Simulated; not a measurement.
# VCo3, a composed functional: a self-consistent calculation at fixed positions

Program: an electronic-structure code (development build), plane waves with its own PAW datasets. The cell is a known structure type with other elements put in, then strained and with its atoms displaced. It was generated, and needn't be a real material.

## Input

Lengths are in Å, energies in eV and positions fractional. Keys for the starting density, mixing and convergence are left out.

```yaml
crystal:
  lattice:
    - [3.651531, -0.009461, 0.012596]
    - [-0.009461, 3.51427, -0.021409]
    - [0.012596, -0.021409, 3.410296]
  atoms:
    - { symbol: V, position: [0.967308, 0.027247, 0.997968] }
    - { symbol: Co, position: [0.996902, 0.491868, 0.480946] }
    - { symbol: Co, position: [0.46569, 0.027929, 0.482117] }
    - { symbol: Co, position: [0.520627, 0.50634, 0.034384] }
kpoints:
  mp_grid: { grid: [3, 3, 3], shift: [0, 0, 0] }
magnetization:
  spin_polarized: false
scf:
  occupations: { method: fermi_dirac }
hamiltonian:
  pseudopotentials: { kind: paw }
  xc:
    exchange: pbe
    correlation: pbe
    exx: [{ coeff: 0.352, omega: 1.179 }, { coeff: 0.034 }]
basis:
  ecutwfc: 420
```

## Result

The hybrid ran on the mesh above. Its free energy and density were then corrected to a 5×5×5 mesh, by adding the change that a PBE run showed between the two meshes.

- Free energy: -18282.0363 eV per cell, -4570.5091 eV per atom (its zero depends on the PAW datasets)
- Valence electrons: 64
- k-points at the start of the run: 14
- Spin: not polarised

Electrons near each atom are the smooth valence density's integral over a sphere (radii in Å: V 1.40, Co 1.39). The spheres may overlap, only waves up to 11 Å⁻¹ are summed, and the values aren't ionic charges.

| Atom | Electrons |
|---|---|
| V 1 | 12.70 |
| Co 2 | 17.31 |
| Co 3 | 17.26 |
| Co 4 | 17.26 |

Long-wave Fourier components of the smooth valence density, as its integral over the cell times exp(-iG·r), in electrons:

| h k l | d, Å | Re | Im |
|---|---|---|---|
| 1 0 0 | 3.651 | -4.15 | 1.04 |
| 0 1 0 | 3.514 | -4.70 | -4.13 |
| 0 0 1 | 3.410 | -4.51 | -5.90 |
| 1 -1 0 | 2.539 | -3.96 | -2.38 |
| 1 1 0 | 2.525 | -4.40 | -2.98 |
| 1 0 1 | 2.501 | -4.25 | 7.49 |
| 1 0 -1 | 2.483 | -4.34 | 2.71 |
| 0 1 -1 | 2.462 | -3.75 | -0.83 |
| 0 1 1 | 2.432 | -4.10 | 4.31 |
| 1 -1 1 | 2.050 | 32.9 | 4.81 |
| 1 1 -1 | 2.033 | 34.7 | -0.60 |
| 1 1 1 | 2.026 | 33.6 | -0.06 |
| 1 -1 -1 | 2.023 | 33.6 | 4.42 |
| 2 0 0 | 1.826 | 29.8 | 3.75 |

This state isn't known to be the ground state.
